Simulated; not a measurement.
# Eu2Pd6SiB, PBE: a self-consistent calculation at fixed positions

Program: an electronic-structure code (development build), plane waves with its own PAW datasets. The cell is a crystal's, with a point defect. It was generated, and needn't be a real material.

## Input

Lengths are in Å, energies in eV and positions fractional. Keys for the starting density, mixing and convergence are left out.

```yaml
crystal:
  lattice:
    - [8.332461, 0.001358, -0.030707]
    - [0.000679, 4.18465, -0.039227]
    - [-0.015353, -0.039227, 4.191871]
  atoms:
    - { symbol: Eu, position: [0.998307, 0.018158, 0.002306] }
    - { symbol: Eu, position: [0.501954, 0.997272, 0.9934] }
    - { symbol: Pd, position: [0.994465, 0.502742, 0.504193] }
    - { symbol: Pd, position: [0.495871, 0.510014, 0.481727] }
    - { symbol: Pd, position: [0.248134, 0.993334, 0.493167] }
    - { symbol: Pd, position: [0.737849, 0.988352, 0.486234] }
    - { symbol: Pd, position: [0.249059, 0.495991, 0.982631] }
    - { symbol: Pd, position: [0.760118, 0.498739, 0.003516] }
    - { symbol: Si, position: [0.249521, 0.49856, 0.514763] }
    - { symbol: B, position: [0.75565, 0.511291, 0.514209] }
kpoints:
  mp_grid: { grid: [2, 4, 4], shift: [0.0, 0.0, 0.0] }
magnetization:
  spin_polarized: false
scf:
  occupations: { method: fermi_dirac }
  lower_state_search: "off"
hamiltonian:
  pseudopotentials: { kind: paw }
  xc: pbe
basis:
  ecutwfc: 420
```

## Result

- Free energy: -60149.4858 eV per cell, -6014.9486 eV per atom (its zero depends on the PAW datasets)
- Energy extrapolated to zero smearing: -60148.5793 eV per cell
- Valence electrons: 149
- k-points at the start of the run: 20
- Spin: not polarised

Electrons near each atom are the smooth valence density's integral over a sphere (radii in Å: Eu 1.40, Pd 1.40, Si 1.40, B 1.15). The spheres may overlap, only waves up to 11 Å⁻¹ are summed, and the values aren't ionic charges.

| Atom | Electrons |
|---|---|
| Eu 1 | 14.92 |
| Eu 2 | 14.92 |
| Pd 3 | 17.84 |
| Pd 4 | 17.79 |
| Pd 5 | 17.95 |
| Pd 6 | 17.65 |
| Pd 7 | 17.97 |
| Pd 8 | 17.65 |
| Si 9 | 6.52 |
| B 10 | 3.42 |

Long-wave Fourier components of the smooth valence density, as its integral over the cell times exp(-iG·r), in electrons:

| h k l | d, Å | Re | Im |
|---|---|---|---|
| 1 0 0 | 8.332 | 0.18 | -0.29 |
| 0 0 1 | 4.191 | -7.99 | -1.12 |
| 0 1 0 | 4.184 | -8.15 | 1.25 |
| 2 0 0 | 4.166 | -7.80 | 0.97 |
| 1 0 -1 | 3.755 | -0.65 | -1.05 |
| 1 1 0 | 3.740 | -2.76 | -2.07 |
| 1 -1 0 | 3.739 | -1.20 | 2.33 |
| 1 0 1 | 3.733 | 3.99 | 1.63 |
| 0 1 -1 | 2.989 | -1.82 | -2.17 |
| 2 0 -1 | 2.966 | -1.52 | 2.37 |
| 2 1 0 | 2.953 | -1.48 | -5.93 |
| 2 -1 0 | 2.952 | -1.72 | -3.85 |
| 2 0 1 | 2.944 | -1.68 | 1.24 |
| 0 1 1 | 2.934 | -1.55 | -5.11 |

This state isn't known to be the ground state.
